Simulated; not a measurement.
# OsH4, HSE06: a self-consistent calculation at fixed positions

Program: an electronic-structure code (development build), plane waves with its own PAW datasets. The system is an isolated atom, molecule or cluster in a periodic box.

## Input

Lengths are in Å, energies in eV and positions fractional. Keys for the starting density, mixing and convergence are left out.

```yaml
crystal:
  lattice:
    - [10.053722, 0.0, 0.0]
    - [0.0, 10.053722, 0.0]
    - [0.0, 0.0, 10.053722]
  atoms:
    - { symbol: Os, position: [0.5, 0.5, 0.5], spin: 2 }
    - { symbol: H, position: [0.596923058, 0.596923058, 0.596923058] }
    - { symbol: H, position: [0.596923058, 0.403076942, 0.403076942] }
    - { symbol: H, position: [0.403076942, 0.596923058, 0.403076942] }
    - { symbol: H, position: [0.403076942, 0.403076942, 0.596923058] }
kpoints:
  mp_grid: { grid: [1, 1, 1], shift: [0, 0, 0] }
magnetization:
  spin_polarized: true
scf:
  occupations: { method: cold, width: 0.0243 }
hamiltonian:
  pseudopotentials: { kind: paw }
  xc: hse06
basis:
  ecutwfc: 420
```

## Result

- Free energy: -11444.8063 eV per cell, -2288.9613 eV per atom (its zero depends on the PAW datasets)
- Valence electrons: 20
- k-points at the start of the run: 1
- Spin: collinear, with every site's spin moment under 0.01 μB

Electrons near each atom are the smooth valence density's integral over a sphere (radii in Å: Os 1.40, H 0.66). The spheres may overlap, only waves up to 11 Å⁻¹ are summed, and the values aren't ionic charges.

| Atom | Electrons |
|---|---|
| Os 1 | 14.84 |
| H 2 | 0.67 |
| H 3 | 0.67 |
| H 4 | 0.67 |
| H 5 | 0.67 |

Long-wave Fourier components of the smooth valence density, as its integral over the cell times exp(-iG·r), in electrons:

| h k l | d, Å | Re | Im |
|---|---|---|---|
| 0 0 1 | 10.054 | -18.2 | 0.00 |
| 0 1 0 | 10.054 | -18.2 | 0.00 |
| 1 0 0 | 10.054 | -18.2 | 0.00 |
| 0 1 1 | 7.109 | 16.8 | 0.00 |
| 0 1 -1 | 7.109 | 16.8 | 0.00 |
| 1 0 1 | 7.109 | 16.8 | 0.00 |
| 1 0 -1 | 7.109 | 16.8 | 0.00 |
| 1 1 0 | 7.109 | 16.8 | 0.00 |
| 1 -1 0 | 7.109 | 16.8 | 0.00 |
| 1 1 1 | 5.804 | -15.5 | -0.71 |
| 1 1 -1 | 5.804 | -15.5 | 0.71 |
| 1 -1 1 | 5.804 | -15.5 | 0.71 |
| 1 -1 -1 | 5.804 | -15.5 | -0.71 |
| 0 0 2 | 5.027 | 14.1 | 0.00 |

This state isn't known to be the ground state.
